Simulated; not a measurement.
# SeBi2S2, PBE: a self-consistent calculation at fixed positions

Program: an electronic-structure code (development build), plane waves with its own PAW datasets. The cell is a known structure type with other elements put in, then strained and with its atoms displaced. It was generated, and needn't be a real material.

## Input

Lengths are in Å, energies in eV and positions fractional. Keys for the starting density, mixing and convergence are left out.

```yaml
crystal:
  lattice:
    - [-0.001348, 4.239216, 0.001278]
    - [4.23826, -0.001348, -0.001202]
    - [2.120342, 2.116929, -6.654273]
  atoms:
    - { symbol: Se, position: [0.016866, 0.979569, 0.019567] }
    - { symbol: Bi, position: [0.363385, 0.313175, 0.301304] }
    - { symbol: Bi, position: [0.651838, 0.686118, 0.713502] }
    - { symbol: S, position: [0.499711, 0.009864, 0.004048] }
    - { symbol: S, position: [0.002752, 0.500213, 0.016164] }
kpoints:
  mp_grid: { grid: [5, 5, 3], shift: [0.5, 0.5, 0.0] }
magnetization:
  spin_polarized: false
scf:
  occupations: { method: fermi_dirac }
  lower_state_search: "off"
hamiltonian:
  pseudopotentials: { kind: paw }
  xc: pbe
basis:
  ecutwfc: 420
```

## Result

- Free energy: -32060.7864 eV per cell, -6412.1573 eV per atom (its zero depends on the PAW datasets)
- Energy extrapolated to zero smearing: -32060.7277 eV per cell
- Valence electrons: 58
- k-points at the start of the run: 38
- Spin: not polarised

Electrons near each atom are the smooth valence density's integral over a sphere (radii in Å: Se 1.40, Bi 1.40, S 1.32). The spheres may overlap, only waves up to 11 Å⁻¹ are summed, and the values aren't ionic charges.

| Atom | Electrons |
|---|---|
| Se 1 | 16.18 |
| Bi 2 | 12.69 |
| Bi 3 | 12.68 |
| S 4 | 5.89 |
| S 5 | 5.87 |

Long-wave Fourier components of the smooth valence density, as its integral over the cell times exp(-iG·r), in electrons:

| h k l | d, Å | Re | Im |
|---|---|---|---|
| 0 0 1 | 6.654 | 17.5 | -2.09 |
| 1 0 0 | 4.040 | 0.08 | -0.81 |
| 0 1 1 | 4.039 | -3.18 | 0.81 |
| 1 0 1 | 4.038 | 0.40 | -2.09 |
| 0 1 0 | 4.038 | 4.65 | 1.38 |
| 0 0 2 | 3.327 | 2.41 | -2.19 |
| 1 0 -1 | 3.066 | 25.8 | 0.32 |
| 0 1 2 | 3.065 | 23.9 | -2.22 |
| 1 0 2 | 3.064 | 25.1 | -6.36 |
| 0 1 -1 | 3.064 | 26.5 | 3.13 |
| 1 -1 0 | 2.998 | 20.4 | -3.39 |
| 1 1 1 | 2.996 | 20.8 | -1.95 |
| 1 -1 -1 | 2.734 | 5.63 | -1.50 |
| 1 -1 1 | 2.733 | -2.01 | -2.70 |

This state isn't known to be the ground state.
